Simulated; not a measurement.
# Ca2C2O6, r2SCAN: a self-consistent calculation at fixed positions

Program: an electronic-structure code (development build), plane waves with its own PAW datasets. The cell is a crystal's, with a point defect. It was generated, and needn't be a real material.

## Input

Lengths are in Å, energies in eV and positions fractional. Keys for the starting density, mixing and convergence are left out.

```yaml
crystal:
  lattice:
    - [2.466614, 4.364339, 0.031398]
    - [-2.594374, 4.438101, 0.057524]
    - [0.012327, -2.874685, 6.036806]
  atoms:
    - { symbol: Ca, position: [0.000758, 0.986119, 0.997021] }
    - { symbol: Ca, position: [0.493198, 0.496542, 0.49405] }
    - { symbol: C, position: [0.24313, 0.256853, 0.753039] }
    - { symbol: O, position: [0.755008, 0.762815, 0.26289] }
    - { symbol: C, position: [0.506354, 0.010242, 0.759292] }
    - { symbol: O, position: [0.247799, 0.502013, 0.751232] }
    - { symbol: O, position: [0.984732, 0.265331, 0.745543] }
    - { symbol: O, position: [0.52398, 0.979387, 0.253555] }
    - { symbol: O, position: [0.738194, 0.51442, 0.24454] }
    - { symbol: O, position: [0.012152, 0.743034, 0.242687] }
kpoints:
  mp_grid: { grid: [4, 4, 3], shift: [0.5, 0.0, 0.5] }
magnetization:
  spin_polarized: false
scf:
  occupations: { method: fermi_dirac }
  lower_state_search: "off"
hamiltonian:
  pseudopotentials: { kind: paw }
  xc: r2scan
basis:
  ecutwfc: 500
```

## Result

- Free energy: -7547.2863 eV per cell, -754.7286 eV per atom (its zero depends on the PAW datasets)
- Energy extrapolated to zero smearing: -7547.2442 eV per cell
- Valence electrons: 64
- k-points at the start of the run: 24
- Spin: not polarised

Electrons near each atom are the smooth valence density's integral over a sphere (radii in Å: Ca 1.40, C 1.06, O 0.95). The spheres may overlap, only waves up to 11 Å⁻¹ are summed, and the values aren't ionic charges.

| Atom | Electrons |
|---|---|
| Ca 1 | 8.45 |
| Ca 2 | 8.41 |
| C 3 | 6.02 |
| O 4 | 7.12 |
| C 5 | 4.12 |
| O 6 | 5.98 |
| O 7 | 6.01 |
| O 8 | 6.47 |
| O 9 | 6.01 |
| O 10 | 5.98 |

Long-wave Fourier components of the smooth valence density, as the integral over the cell of the density times exp(-iG·r), in electrons:

| h k l | d, Å | Re | Im |
|---|---|---|---|
| 0 0 1 | 6.065 | 0.08 | -3.95 |
| 0 1 0 | 4.333 | -2.61 | 3.44 |
| 1 1 -1 | 4.257 | 0.00 | -3.25 |
| 1 0 0 | 4.215 | 2.07 | 2.64 |
| 1 1 0 | 3.991 | -1.76 | 1.95 |
| 0 1 -1 | 3.963 | -5.20 | 3.08 |
| 1 0 -1 | 3.909 | -3.50 | -2.88 |
| 0 1 1 | 3.208 | 28.2 | -1.92 |
| 1 0 1 | 3.139 | 26.6 | 2.72 |
| 1 1 -2 | 3.132 | 25.1 | 0.67 |
| 0 0 2 | 3.033 | -19.3 | 0.99 |
| 1 1 1 | 2.832 | 0.55 | 3.96 |
| 0 1 -2 | 2.790 | 2.95 | -2.74 |
| 1 0 -2 | 2.785 | -1.80 | -1.52 |

This state isn't known to be the ground state.
